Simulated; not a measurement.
# BaF6P, PBE: a self-consistent calculation at fixed positions

Program: an electronic-structure code (development build), plane waves with its own PAW datasets. The cell is a known structure type with other elements put in, at an estimated volume. It was generated, and needn't be a real material.

## Input

Lengths are in Å, energies in eV and positions fractional. Keys for the starting density, mixing and convergence are left out.

```yaml
crystal:
  lattice:
    - [3.756575, 2.168858, 2.439108]
    - [-3.756575, 2.168858, 2.439108]
    - [0.0, -4.337717, 2.439108]
  atoms:
    - { symbol: Ba, position: [0.5, 0.5, 0.5] }
    - { symbol: F, position: [0.26, 0.897, 0.26] }
    - { symbol: F, position: [0.26, 0.26, 0.897] }
    - { symbol: F, position: [0.897, 0.26, 0.26] }
    - { symbol: F, position: [0.74, 0.103, 0.74] }
    - { symbol: F, position: [0.103, 0.74, 0.74] }
    - { symbol: F, position: [0.74, 0.74, 0.103] }
    - { symbol: P, position: [0.0, 0.0, 0.0] }
kpoints:
  mp_grid: { grid: [4, 4, 4], shift: [0.0, 0.0, 0.0] }
magnetization:
  spin_polarized: false
scf:
  occupations: { method: fermi_dirac, width: 0.0112 }
  lower_state_search: "off"
hamiltonian:
  pseudopotentials: { kind: paw }
  xc: pbe
basis:
  ecutwfc: 420
```

## Result

- Free energy: -11560.3148 eV per cell, -1445.0394 eV per atom (its zero depends on the PAW datasets)
- Energy extrapolated to zero smearing: -11560.3135 eV per cell
- Valence electrons: 57
- k-points at the start of the run: 13
- Spin: not polarised

Electrons near each atom are the smooth valence density's integral over a sphere (radii in Å: Ba 1.40, F 0.96, P 1.39). The spheres may overlap, only waves up to 11 Å⁻¹ are summed, and the values aren't ionic charges.

| Atom | Electrons |
|---|---|
| Ba 1 | 7.28 |
| F 2 | 6.69 |
| F 3 | 6.69 |
| F 4 | 6.69 |
| F 5 | 6.69 |
| F 6 | 6.69 |
| F 7 | 6.69 |
| P 8 | 5.59 |

Long-wave Fourier components of the smooth valence density, as its integral over the cell times exp(-iG·r), in electrons:

| h k l | d, Å | Re | Im |
|---|---|---|---|
| 0 0 1 | 4.862 | 5.43 | 0.00 |
| 0 1 0 | 4.862 | 5.43 | 0.00 |
| 1 0 0 | 4.862 | 5.43 | 0.00 |
| 0 1 -1 | 3.757 | 3.23 | 0.00 |
| 1 0 -1 | 3.757 | 3.23 | 0.00 |
| 1 -1 0 | 3.757 | 3.23 | 0.00 |
| 1 0 1 | 3.189 | 6.68 | 0.00 |
| 1 1 0 | 3.189 | 6.68 | 0.00 |
| 0 1 1 | 3.189 | 6.68 | 0.00 |
| 1 1 -1 | 2.973 | 7.52 | 0.00 |
| 1 -1 -1 | 2.973 | 7.52 | 0.00 |
| 1 -1 1 | 2.973 | 7.52 | 0.00 |
| 1 1 1 | 2.439 | -26.2 | 0.00 |
| 0 0 2 | 2.431 | -13.3 | 0.00 |

This state isn't known to be the ground state.
